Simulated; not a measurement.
# NaErO2, PBE: a self-consistent calculation at fixed positions

Program: an electronic-structure code (development build), plane waves with its own PAW datasets. The cell is disordered. It was generated, and needn't be a real material.

## Input

Lengths are in Å, energies in eV and positions fractional. Keys for the starting density, mixing and convergence are left out.

```yaml
crystal:
  lattice:
    - [3.665555, -0.423777, 0.276904]
    - [0.254082, 3.766227, 0.356366]
    - [0.403294, 0.322049, 4.53945]
  atoms:
    - { symbol: Na, position: [0.30237, 0.794366, 0.286449] }
    - { symbol: Er, position: [0.755796, 0.210709, 0.600379] }
    - { symbol: O, position: [0.616929, 0.634737, 0.896857] }
    - { symbol: O, position: [0.140251, 0.469492, 0.904255] }
kpoints:
  mp_grid: { grid: [5, 5, 4], shift: [0.5, 0.0, 0.0] }
magnetization:
  spin_polarized: false
scf:
  occupations: { method: fermi_dirac }
  lower_state_search: "off"
hamiltonian:
  pseudopotentials: { kind: paw }
  xc: pbe
basis:
  ecutwfc: 420
```

## Result

- Free energy: -14705.2215 eV per cell, -3676.3054 eV per atom (its zero depends on the PAW datasets)
- Energy extrapolated to zero smearing: -14704.9537 eV per cell
- Valence electrons: 43
- k-points at the start of the run: 51
- Spin: not polarised

Electrons near each atom are the smooth valence density's integral over a sphere (radii in Å: Na 1.40, Er 1.40, O 0.95). The spheres may overlap, only waves up to 11 Å⁻¹ are summed, and the values aren't ionic charges.

| Atom | Electrons |
|---|---|
| Na 1 | 8.50 |
| Er 2 | 20.10 |
| O 3 | 5.52 |
| O 4 | 5.43 |

Long-wave Fourier components of the smooth valence density, as its integral over the cell times exp(-iG·r), in electrons:

| h k l | d, Å | Re | Im |
|---|---|---|---|
| 0 0 1 | 4.442 | -7.36 | 9.31 |
| 0 1 0 | 3.728 | -2.21 | -6.24 |
| 1 0 0 | 3.648 | -2.20 | 9.00 |
| 0 1 1 | 3.144 | 3.84 | 8.35 |
| 1 0 1 | 3.076 | -15.0 | -8.95 |
| 1 -1 0 | 2.701 | -17.2 | 8.21 |
| 0 1 -1 | 2.634 | -20.5 | 14.5 |
| 1 0 -1 | 2.618 | 13.3 | -11.7 |
| 1 1 0 | 2.523 | 14.6 | -2.31 |
| 1 1 1 | 2.453 | -17.5 | -1.74 |
| 1 -1 -1 | 2.316 | 15.8 | -0.04 |
| 1 -1 1 | 2.300 | 8.37 | 0.16 |
| 0 0 2 | 2.221 | 0.60 | -2.29 |
| 0 1 2 | 2.078 | -16.0 | -14.1 |

This state isn't known to be the ground state.
